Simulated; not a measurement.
# Bi2Cd2K4, r2SCAN: a self-consistent calculation at fixed positions

Program: an electronic-structure code (development build), plane waves with its own PAW datasets. The cell is a known structure type with other elements put in, then strained and with its atoms displaced. It was generated, and needn't be a real material.

## Input

Lengths are in Å, energies in eV and positions fractional. Keys for the starting density, mixing and convergence are left out.

```yaml
crystal:
  lattice:
    - [5.52562, 4.38768, -0.0181]
    - [5.213672, -3.99458, -0.109806]
    - [0.076671, -0.069272, -6.51837]
  atoms:
    - { symbol: Bi, position: [0.236297, 0.767577, 0.758314] }
    - { symbol: Bi, position: [0.777574, 0.219692, 0.253903] }
    - { symbol: Cd, position: [0.488869, 0.495209, 0.991111] }
    - { symbol: Cd, position: [0.496448, 0.5044, 0.486841] }
    - { symbol: K, position: [0.682426, 0.969778, 0.743179] }
    - { symbol: K, position: [0.317178, 0.021228, 0.244537] }
    - { symbol: K, position: [0.978699, 0.676794, 0.256277] }
    - { symbol: K, position: [0.02711, 0.320088, 0.763598] }
kpoints:
  mp_grid: { grid: [3, 3, 3], shift: [0.0, 0.0, 0.0] }
magnetization:
  spin_polarized: false
scf:
  occupations: { method: fermi_dirac }
  lower_state_search: "off"
hamiltonian:
  pseudopotentials: { kind: paw }
  xc: r2scan
basis:
  ecutwfc: 500
```

## Result

- Free energy: -47530.7527 eV per cell, -5941.3441 eV per atom (its zero depends on the PAW datasets)
- Energy extrapolated to zero smearing: -47530.6898 eV per cell
- Valence electrons: 106
- k-points at the start of the run: 14
- Spin: not polarised

Electrons near each atom are the smooth valence density's integral over a sphere (radii in Å: Bi 1.40, Cd 1.40, K 1.40). The spheres may overlap, only waves up to 11 Å⁻¹ are summed, and the values aren't ionic charges.

| Atom | Electrons |
|---|---|
| Bi 1 | 12.99 |
| Bi 2 | 12.94 |
| Cd 3 | 18.77 |
| Cd 4 | 18.73 |
| K 5 | 7.83 |
| K 6 | 7.83 |
| K 7 | 7.84 |
| K 8 | 7.83 |

Long-wave Fourier components of the smooth valence density, as its integral over the cell times exp(-iG·r), in electrons:

| h k l | d, Å | Re | Im |
|---|---|---|---|
| 1 0 0 | 6.843 | -24.3 | -2.13 |
| 0 0 1 | 6.516 | 0.68 | -0.56 |
| 0 1 0 | 6.368 | -24.0 | 0.44 |
| 1 1 0 | 5.357 | 43.1 | 1.40 |
| 1 0 -1 | 4.726 | -12.0 | -1.66 |
| 1 0 1 | 4.712 | 12.7 | -2.88 |
| 0 1 1 | 4.629 | -12.5 | -1.32 |
| 0 1 -1 | 4.483 | 11.9 | -0.58 |
| 1 1 1 | 4.190 | 0.34 | -0.22 |
| 1 -1 0 | 4.182 | 4.60 | 3.36 |
| 1 1 -1 | 4.089 | -0.09 | 1.43 |
| 1 -1 -1 | 3.557 | 16.5 | 0.14 |
| 1 -1 1 | 3.483 | -16.8 | -0.29 |
| 2 0 0 | 3.422 | 14.9 | 3.80 |

This state isn't known to be the ground state.
